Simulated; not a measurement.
# Ru2TmB2, PBE: a self-consistent calculation at fixed positions

Program: an electronic-structure code (development build), plane waves with its own PAW datasets. The cell is a crystal's, with a point defect. It was generated, and needn't be a real material.

## Input

Lengths are in Å, energies in eV and positions fractional. Keys for the starting density, mixing and convergence are left out.

```yaml
crystal:
  lattice:
    - [2.754839, 4.772748, -0.026018]
    - [-2.75912, 4.775219, -0.01527]
    - [-0.005928, -0.013147, 3.041555]
  atoms:
    - { symbol: Ru, position: [0.505219, 0.492528, 0.500909] }
    - { symbol: Ru, position: [0.002108, 0.49941, 0.510598] }
    - { symbol: Tm, position: [0.004212, 0.999341, 0.011919] }
    - { symbol: B, position: [0.328246, 0.334483, 0.006008] }
    - { symbol: B, position: [0.655978, 0.672105, 0.009131] }
kpoints:
  mp_grid: { grid: [4, 4, 6], shift: [0.0, 0.0, 0.0] }
magnetization:
  spin_polarized: false
scf:
  occupations: { method: fermi_dirac }
  lower_state_search: "off"
hamiltonian:
  pseudopotentials: { kind: paw }
  xc: pbe
basis:
  ecutwfc: 420
```

## Result

- Free energy: -24980.3943 eV per cell, -4996.0789 eV per atom (its zero depends on the PAW datasets)
- Energy extrapolated to zero smearing: -24980.1681 eV per cell
- Valence electrons: 61
- k-points at the start of the run: 52
- Spin: not polarised

Electrons near each atom are the smooth valence density's integral over a sphere (radii in Å: Ru 1.40, Tm 1.40, B 1.15). The spheres may overlap, only waves up to 11 Å⁻¹ are summed, and the values aren't ionic charges.

| Atom | Electrons |
|---|---|
| Ru 1 | 15.39 |
| Ru 2 | 15.37 |
| Tm 3 | 20.88 |
| B 4 | 2.76 |
| B 5 | 2.70 |

Long-wave Fourier components of the smooth valence density, as the integral over the cell of the density times exp(-iG·r), in electrons:

| h k l | d, Å | Re | Im |
|---|---|---|---|
| 0 1 0 | 4.777 | -8.80 | -0.54 |
| 1 1 0 | 4.774 | 17.1 | -0.18 |
| 1 0 0 | 4.773 | 17.0 | -0.37 |
| 0 0 1 | 3.042 | -1.06 | -0.61 |
| 1 2 0 | 2.757 | 17.1 | -0.83 |
| 1 -1 0 | 2.757 | 17.1 | -0.82 |
| 2 1 0 | 2.755 | -0.49 | -0.17 |
| 1 1 -1 | 2.575 | 13.5 | 1.01 |
| 1 0 -1 | 2.574 | 13.4 | -0.07 |
| 0 1 -1 | 2.567 | 29.5 | 2.09 |
| 0 1 1 | 2.564 | 29.5 | -1.12 |
| 1 0 1 | 2.556 | 13.4 | -1.10 |
| 1 1 1 | 2.555 | 13.3 | -2.06 |
| 0 2 0 | 2.388 | 27.5 | 0.90 |

This state isn't known to be the ground state. Spin polarisation was switched off, and a magnetic state may lie much lower.
